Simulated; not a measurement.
# RuRh, B3LYP5: a self-consistent calculation at fixed positions

Program: an electronic-structure code (development build), plane waves with its own PAW datasets. The system is an isolated atom, molecule or cluster in a periodic box.

## Input

Lengths are in Å, energies in eV and positions fractional. Keys for the starting density, mixing and convergence are left out.

```yaml
crystal:
  lattice:
    - [9.849565, 0.0, 0.0]
    - [0.0, 8.944469, 0.0]
    - [0.0, 0.0, 12.960296]
  atoms:
    - { symbol: Ru, position: [0.601932247, 0.551579601, 0.670042733], spin: 4.0 }
    - { symbol: Rh, position: [0.398067753, 0.448420399, 0.329957267], spin: -3.0 }
kpoints:
  mp_grid: { grid: [1, 1, 1], shift: [0, 0, 0] }
magnetization:
  spin_polarized: true
scf:
  occupations: { method: fermi_dirac, width: 0.0277 }
hamiltonian:
  pseudopotentials: { kind: paw }
  xc: b3lyp5
basis:
  ecutwfc: 420
```

## Result

- Free energy: -12286.0010 eV per cell, -6143.0005 eV per atom (its zero depends on the PAW datasets)
- Energy extrapolated to zero smearing: -12286.0010 eV per cell
- Valence electrons: 33
- k-points at the start of the run: 1
- Spin: collinear
- Total spin moment of the cell: about 1.0 μB

Electrons near each atom are the smooth valence density's integral over a sphere (radii in Å: Ru 1.40, Rh 1.40). The spheres may overlap, only waves up to 11 Å⁻¹ are summed, and the values aren't ionic charges. The spin moments are the program's own, from other spheres that don't overlap.

| Atom | Electrons | Spin moment, μB |
|---|---|---|
| Ru 1 | 14.46 | 3.72 |
| Rh 2 | 15.57 | -2.75 |

Long-wave Fourier components of the smooth valence density, as its integral over the cell times exp(-iG·r), in electrons:

| h k l | d, Å | Re | Im |
|---|---|---|---|
| 0 0 1 | 12.960 | -15.4 | -0.90 |
| 1 0 0 | 9.850 | -25.1 | -0.62 |
| 0 1 0 | 8.944 | -29.3 | -0.33 |
| 1 0 1 | 7.842 | -4.14 | 1.03 |
| 1 0 -1 | 7.842 | 27.6 | -0.43 |
| 0 1 1 | 7.362 | 5.35 | 1.03 |
| 0 1 -1 | 7.362 | 22.1 | -0.71 |
| 1 1 0 | 6.622 | 16.8 | 0.87 |
| 1 -1 0 | 6.622 | 27.9 | 0.33 |
| 0 0 2 | 6.480 | -15.7 | 0.88 |
| 1 1 1 | 5.897 | 12.7 | -0.95 |
| 1 1 -1 | 5.897 | -28.4 | 0.11 |
| 1 -1 1 | 5.897 | -5.30 | -1.04 |
| 1 -1 -1 | 5.897 | -20.9 | 0.72 |

This state isn't known to be the ground state.
